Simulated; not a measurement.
# Co4S4Ge4, r2SCAN +U: a self-consistent calculation at fixed positions

Program: an electronic-structure code (development build), plane waves with its own PAW datasets. The cell is a known structure type with other elements put in, at an estimated volume. It was generated, and needn't be a real material.

## Input

Lengths are in Å, energies in eV and positions fractional. Keys for the starting density, mixing and convergence are left out.

```yaml
crystal:
  lattice:
    - [3.44483058, 0.0, 0.0]
    - [0.0, 6.88966116, 0.0]
    - [0.0, 0.0, 7.61833818]
  atoms:
    - { symbol: Co, position: [0.0, 0.25, 0.276] }
    - { symbol: Co, position: [0.0, 0.75, 0.276] }
    - { symbol: Co, position: [0.5, 0.0, 0.724] }
    - { symbol: Co, position: [0.5, 0.5, 0.724] }
    - { symbol: S, position: [0.0, 0.25, 0.622] }
    - { symbol: S, position: [0.0, 0.75, 0.622] }
    - { symbol: S, position: [0.5, 0.0, 0.378] }
    - { symbol: S, position: [0.5, 0.5, 0.378] }
    - { symbol: Ge, position: [0.0, 0.0, 0.0] }
    - { symbol: Ge, position: [0.0, 0.5, 0.0] }
    - { symbol: Ge, position: [0.5, 0.25, 0.0] }
    - { symbol: Ge, position: [0.5, 0.75, 0.0] }
kpoints:
  mp_grid: { grid: [5, 3, 3], shift: [0.5, 0.5, 0.0] }
magnetization:
  spin_polarized: true
scf:
  occupations: { method: gaussian, width: 0.0139 }
hamiltonian:
  pseudopotentials: { kind: paw }
  xc: r2scan
  hubbard:
    projectors: all-electron-ortho-atomic
    sites: [{ species: Co, l: d, u_eff: 6.17 }]
basis:
  ecutwfc: 500
```

## Result

- Free energy: -41349.2629 eV per cell, -3445.7719 eV per atom (its zero depends on the PAW datasets)
- Energy extrapolated to zero smearing: -41349.2624 eV per cell
- Valence electrons: 148
- k-points at the start of the run: 12
- Spin: collinear
- Total spin moment of the cell: about 5.8 μB

Electrons near each atom are the smooth valence density's integral over a sphere (radii in Å: Co 1.39, S 1.32, Ge 1.40). The spheres may overlap, only waves up to 11 Å⁻¹ are summed, and the values aren't ionic charges. The spin moments are the program's own, from other spheres that don't overlap.

| Atom | Electrons | Spin moment, μB |
|---|---|---|
| Co 1 | 16.40 | 1.86 |
| Co 2 | 16.40 | 1.86 |
| Co 3 | 16.40 | 1.86 |
| Co 4 | 16.40 | 1.86 |
| S 5 | 5.28 | -0.35 |
| S 6 | 5.28 | -0.35 |
| S 7 | 5.28 | -0.35 |
| S 8 | 5.28 | -0.35 |
| Ge 9 | 13.28 | -0.02 |
| Ge 10 | 13.28 | -0.02 |
| Ge 11 | 13.28 | -0.02 |
| Ge 12 | 13.28 | -0.02 |

Long-wave Fourier components of the smooth valence density, as its integral over the cell times exp(-iG·r), in electrons:

| h k l | d, Å | Re | Im |
|---|---|---|---|
| 0 0 1 | 7.618 | 26.3 | 0.00 |
| 0 0 2 | 3.809 | -8.89 | 0.00 |
| 0 2 1 | 3.139 | 0.00 | 43.0 |
| 0 2 -1 | 3.139 | 0.00 | -43.0 |
| 1 0 1 | 3.139 | 0.00 | -43.0 |
| 1 0 -1 | 3.139 | 0.00 | 43.0 |
| 0 2 2 | 2.555 | 0.00 | -7.22 |
| 0 2 -2 | 2.555 | 0.00 | 7.22 |
| 1 0 2 | 2.555 | 0.00 | 7.22 |
| 1 0 -2 | 2.555 | 0.00 | -7.22 |
| 0 0 3 | 2.539 | 61.6 | 0.00 |
| 1 2 0 | 2.436 | -17.4 | 0.00 |
| 1 -2 0 | 2.436 | -17.4 | 0.00 |
| 1 2 1 | 2.320 | 43.7 | 0.00 |

This state isn't known to be the ground state.
